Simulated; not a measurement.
# Ca3OGe, LDA with spin-orbit coupling: a self-consistent calculation at fixed positions

Program: an electronic-structure code (development build), plane waves with its own PAW datasets. The cell is strained, with displaced atoms. It was generated, and needn't be a real material.

## Input

Lengths are in Å, energies in eV and positions fractional. Keys for the starting density, mixing and convergence are left out.

```yaml
crystal:
  lattice:
    - [4.759643, 0.10066, 0.000813]
    - [0.10066, 4.549549, -0.087077]
    - [0.000813, -0.087077, 4.999388]
  atoms:
    - { symbol: Ca, position: [0.495088, 0.503049, 0.030098] }
    - { symbol: Ca, position: [0.052864, 0.500336, 0.511859] }
    - { symbol: Ca, position: [0.49887, 0.982412, 0.447154] }
    - { symbol: O, position: [0.47655, 0.530656, 0.553106] }
    - { symbol: Ge, position: [0.049126, 0.030859, 0.001443] }
kpoints:
  mp_grid: { grid: [4, 4, 4], shift: [0.0, 0.5, 0.0] }
magnetization:
  noncollinear: true
  spin_orbit: true
scf:
  occupations: { method: fermi_dirac, width: 0.0301 }
hamiltonian:
  pseudopotentials: { kind: paw_fr }
  xc: lda
basis:
  ecutwfc: 420
```

## Result

- Free energy: -10093.7821 eV per cell, -2018.7564 eV per atom (its zero depends on the PAW datasets)
- Energy extrapolated to zero smearing: -10093.7821 eV per cell
- Valence electrons: 50
- k-points at the start of the run: 32
- Spin: spinor wavefunctions, with every site's spin moment under 0.01 μB

Electrons near each atom are the smooth valence density's integral over a sphere (radii in Å: Ca 1.40, O 0.95, Ge 1.40). The spheres may overlap, only waves up to 11 Å⁻¹ are summed, and the values aren't ionic charges.

| Atom | Electrons |
|---|---|
| Ca 1 | 8.55 |
| Ca 2 | 8.71 |
| Ca 3 | 8.65 |
| O 4 | 5.67 |
| Ge 5 | 12.83 |

Long-wave Fourier components of the smooth valence density, as its integral over the cell times exp(-iG·r), in electrons:

| h k l | d, Å | Re | Im |
|---|---|---|---|
| 0 0 1 | 4.997 | -0.38 | -1.72 |
| 1 0 0 | 4.756 | -1.85 | -7.27 |
| 0 1 0 | 4.544 | -1.09 | -0.27 |
| 1 0 1 | 3.448 | 8.76 | 1.33 |
| 1 0 -1 | 3.442 | 8.20 | -2.54 |
| 0 1 -1 | 3.425 | 9.19 | -0.46 |
| 1 1 0 | 3.359 | 8.12 | -3.84 |
| 0 1 1 | 3.302 | 8.82 | -6.33 |
| 1 -1 0 | 3.217 | 8.81 | 3.30 |
| 1 1 -1 | 2.822 | 19.6 | -7.11 |
| 1 1 1 | 2.755 | 18.6 | -3.63 |
| 1 -1 1 | 2.739 | 19.7 | -2.76 |
| 1 -1 -1 | 2.672 | 20.0 | -5.82 |
| 0 0 2 | 2.498 | 24.5 | -2.18 |

This state isn't known to be the ground state.
